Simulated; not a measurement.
# ZnO4C4H4, PBE: a self-consistent calculation at fixed positions

Program: an electronic-structure code (development build), plane waves with its own PAW datasets. The cell is a slab in vacuum. It was generated, and needn't be a real material.

## Input

Lengths are in Å, energies in eV and positions fractional. Keys for the starting density, mixing and convergence are left out.

```yaml
crystal:
  lattice:
    - [6.234843, 0.0, 0.0]
    - [1.02721, 4.665334, 0.0]
    - [0.0, 0.0, 18.9468936]
  atoms:
    - { symbol: Zn, position: [0.088474, 0.13777, 0.56026739] }
    - { symbol: O, position: [0.881291, 0.989523, 0.60617967] }
    - { symbol: O, position: [0.374818, 0.978954, 0.60303052] }
    - { symbol: C, position: [0.629675, 0.403055, 0.42068366] }
    - { symbol: C, position: [0.474221, 0.653201, 0.46809433] }
    - { symbol: H, position: [0.698741, 0.283067, 0.44990821] }
    - { symbol: H, position: [0.402383, 0.5579, 0.50362477] }
    - { symbol: H, position: [0.513599, 0.318393, 0.39116531] }
    - { symbol: H, position: [0.557174, 0.781993, 0.48849099] }
    - { symbol: C, position: [0.890354, 0.739463, 0.60883469] }
    - { symbol: C, position: [0.263025, 0.841977, 0.43104025] }
    - { symbol: O, position: [0.012642, 0.564601, 0.56469859] }
    - { symbol: O, position: [0.147476, 0.04411, 0.45676547] }
kpoints:
  mp_grid: { grid: [3, 4, 1], shift: [0.5, 0.5, 0.0] }
magnetization:
  spin_polarized: false
scf:
  occupations: { method: fermi_dirac }
hamiltonian:
  pseudopotentials: { kind: paw }
  xc: pbe
basis:
  ecutwfc: 420
```

## Result

- Free energy: -6641.7288 eV per cell, -510.9022 eV per atom (its zero depends on the PAW datasets)
- Energy extrapolated to zero smearing: -6641.5747 eV per cell
- Valence electrons: 56
- k-points at the start of the run: 6
- Spin: not polarised

Electrons near each atom are the smooth valence density's integral over a sphere (radii in Å: Zn 1.40, O 0.95, C 1.06, H 0.66). The spheres may overlap, only waves up to 11 Å⁻¹ are summed, and the values aren't ionic charges.

| Atom | Electrons |
|---|---|
| Zn 1 | 11.88 |
| O 2 | 6.07 |
| O 3 | 5.34 |
| C 4 | 4.41 |
| C 5 | 4.67 |
| H 6 | 1.26 |
| H 7 | 1.01 |
| H 8 | 0.91 |
| H 9 | 1.04 |
| C 10 | 5.32 |
| C 11 | 4.77 |
| O 12 | 5.85 |
| O 13 | 5.99 |

Long-wave Fourier components of the smooth valence density, as its integral over the cell times exp(-iG·r), in electrons:

| h k l | d, Å | Re | Im |
|---|---|---|---|
| 0 0 1 | 18.947 | -49.2 | 9.68 |
| 0 0 2 | 9.473 | 31.6 | -15.0 |
| 0 0 3 | 6.316 | -10.0 | 13.9 |
| 1 0 0 | 6.089 | 11.6 | -9.24 |
| 1 0 1 | 5.797 | -10.4 | 17.8 |
| 1 0 -1 | 5.797 | -10.3 | 0.32 |
| 1 0 2 | 5.122 | 6.65 | -23.4 |
| 1 0 -2 | 5.122 | 7.12 | 6.53 |
| 0 0 4 | 4.737 | -8.06 | -7.60 |
| 0 1 0 | 4.665 | 13.1 | -0.07 |
| 0 1 1 | 4.530 | -11.7 | 7.07 |
| 0 1 -1 | 4.530 | -10.0 | -6.23 |
| 1 0 3 | 4.383 | -1.50 | 24.0 |
| 1 0 -3 | 4.383 | -3.14 | -10.2 |

This state isn't known to be the ground state.
